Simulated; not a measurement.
# AlCoSnAu, PBE: a self-consistent calculation at fixed positions

Program: an electronic-structure code (development build), plane waves with its own PAW datasets. The cell is a known structure type with other elements put in, then strained and with its atoms displaced. It was generated, and needn't be a real material.

## Input

Lengths are in Å, energies in eV and positions fractional. Keys for the starting density, mixing and convergence are left out.

```yaml
crystal:
  lattice:
    - [-0.006952, 3.267669, 3.264483]
    - [3.242522, 0.002722, 3.254809]
    - [3.254287, 3.26976, -0.009043]
  atoms:
    - { symbol: Al, position: [0.467154, 0.539657, 0.475489] }
    - { symbol: Co, position: [0.758837, 0.697991, 0.775323] }
    - { symbol: Sn, position: [0.085455, 0.014851, 0.97178] }
    - { symbol: Au, position: [0.345444, 0.234323, 0.221507] }
kpoints:
  mp_grid: { grid: [5, 5, 5], shift: [0.5, 0.0, 0.5] }
magnetization:
  spin_polarized: false
scf:
  occupations: { method: gaussian, width: 0.0658 }
  lower_state_search: "off"
hamiltonian:
  pseudopotentials: { kind: paw }
  xc: pbe
basis:
  ecutwfc: 420
```

## Result

- Free energy: -24836.4931 eV per cell, -6209.1233 eV per atom (its zero depends on the PAW datasets)
- Energy extrapolated to zero smearing: -24836.4897 eV per cell
- Valence electrons: 53
- k-points at the start of the run: 63
- Spin: not polarised

Electrons near each atom are the smooth valence density's integral over a sphere (radii in Å: Al 1.40, Co 1.39, Sn 1.40, Au 1.40). The spheres may overlap, only waves up to 11 Å⁻¹ are summed, and the values aren't ionic charges.

| Atom | Electrons |
|---|---|
| Al 1 | 2.08 |
| Co 2 | 16.47 |
| Sn 3 | 12.39 |
| Au 4 | 17.97 |

Long-wave Fourier components of the smooth valence density, as its integral over the cell times exp(-iG·r), in electrons:

| h k l | d, Å | Re | Im |
|---|---|---|---|
| 0 0 1 | 3.774 | 13.2 | 1.73 |
| 1 0 0 | 3.771 | 0.27 | -2.61 |
| 1 1 1 | 3.760 | 13.6 | -5.12 |
| 0 1 0 | 3.756 | 5.45 | -1.13 |
| 1 0 1 | 3.267 | -15.6 | 5.17 |
| 1 1 0 | 3.264 | -16.0 | -2.73 |
| 0 1 1 | 3.252 | -15.7 | -4.98 |
| 1 0 -1 | 2.310 | 21.5 | -9.09 |
| 2 1 1 | 2.309 | 19.3 | -11.5 |
| 0 1 -1 | 2.309 | 24.1 | 2.67 |
| 1 1 2 | 2.307 | 25.3 | -3.45 |
| 1 -1 0 | 2.303 | 22.1 | -12.2 |
| 1 2 1 | 2.297 | 23.4 | -0.57 |
| 1 1 -1 | 1.971 | -4.62 | -0.48 |

This state isn't known to be the ground state.
